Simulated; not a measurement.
# Ni2Y2In4, PBE: a self-consistent calculation at fixed positions

Program: an electronic-structure code (development build), plane waves with its own PAW datasets. The cell matches entry 1535350 of the Crystallography Open Database, at 1.028 times its volume per atom.

## Input

Lengths are in Å, energies in eV and positions fractional. Keys for the starting density, mixing and convergence are left out.

```yaml
crystal:
  lattice:
    - [4.355724, 0.0, 0.0]
    - [2.177862, -5.258927, 0.0]
    - [0.0, 0.0, -7.368554]
  atoms:
    - { symbol: Ni, position: [0.78756, 0.42488, 0.75] }
    - { symbol: Ni, position: [0.21244, 0.57512, 0.25] }
    - { symbol: "Y", position: [0.06858, 0.86284, 0.75] }
    - { symbol: "Y", position: [0.93142, 0.13716, 0.25] }
    - { symbol: In, position: [0.35706, 0.28588, 0.95022] }
    - { symbol: In, position: [0.64294, 0.71412, 0.45022] }
    - { symbol: In, position: [0.64294, 0.71412, 0.04978] }
    - { symbol: In, position: [0.35706, 0.28588, 0.54978] }
kpoints:
  mp_grid: { grid: [5, 4, 3], shift: [0.5, 0.0, 0.0] }
magnetization:
  spin_polarized: false
scf:
  occupations: { method: fermi_dirac }
  lower_state_search: "off"
hamiltonian:
  pseudopotentials: { kind: paw }
  xc: pbe
basis:
  ecutwfc: 420
```

## Result

- Free energy: -41771.8951 eV per cell, -5221.4869 eV per atom (its zero depends on the PAW datasets)
- Energy extrapolated to zero smearing: -41771.8381 eV per cell
- Valence electrons: 110
- k-points at the start of the run: 22
- Spin: not polarised

Electrons near each atom are the smooth valence density's integral over a sphere (radii in Å: Ni 1.38, Y 1.40, In 1.40). The spheres may overlap, only waves up to 11 Å⁻¹ are summed, and the values aren't ionic charges.

| Atom | Electrons |
|---|---|
| Ni 1 | 17.60 |
| Ni 2 | 17.60 |
| Y 3 | 8.82 |
| Y 4 | 8.82 |
| In 5 | 11.60 |
| In 6 | 11.60 |
| In 7 | 11.60 |
| In 8 | 11.60 |

Long-wave Fourier components of the smooth valence density, as its integral over the cell times exp(-iG·r), in electrons:

| h k l | d, Å | Re | Im |
|---|---|---|---|
| 0 1 0 | 5.259 | -27.9 | 0.00 |
| 0 1 1 | 4.281 | 14.8 | 0.00 |
| 0 1 -1 | 4.281 | -14.8 | 0.00 |
| 1 0 0 | 4.024 | -3.62 | 0.00 |
| 1 1 0 | 4.024 | -3.62 | 0.00 |
| 0 0 2 | 3.684 | -13.9 | 0.00 |
| 1 0 1 | 3.532 | -15.1 | 0.00 |
| 1 0 -1 | 3.532 | 15.1 | 0.00 |
| 1 1 1 | 3.532 | 15.1 | 0.00 |
| 1 1 -1 | 3.532 | -15.1 | 0.00 |
| 0 1 2 | 3.018 | 12.1 | 0.00 |
| 0 1 -2 | 3.018 | 12.1 | 0.00 |
| 1 2 0 | 2.731 | 10.7 | 0.00 |
| 1 -1 0 | 2.731 | 10.7 | 0.00 |

This state isn't known to be the ground state.
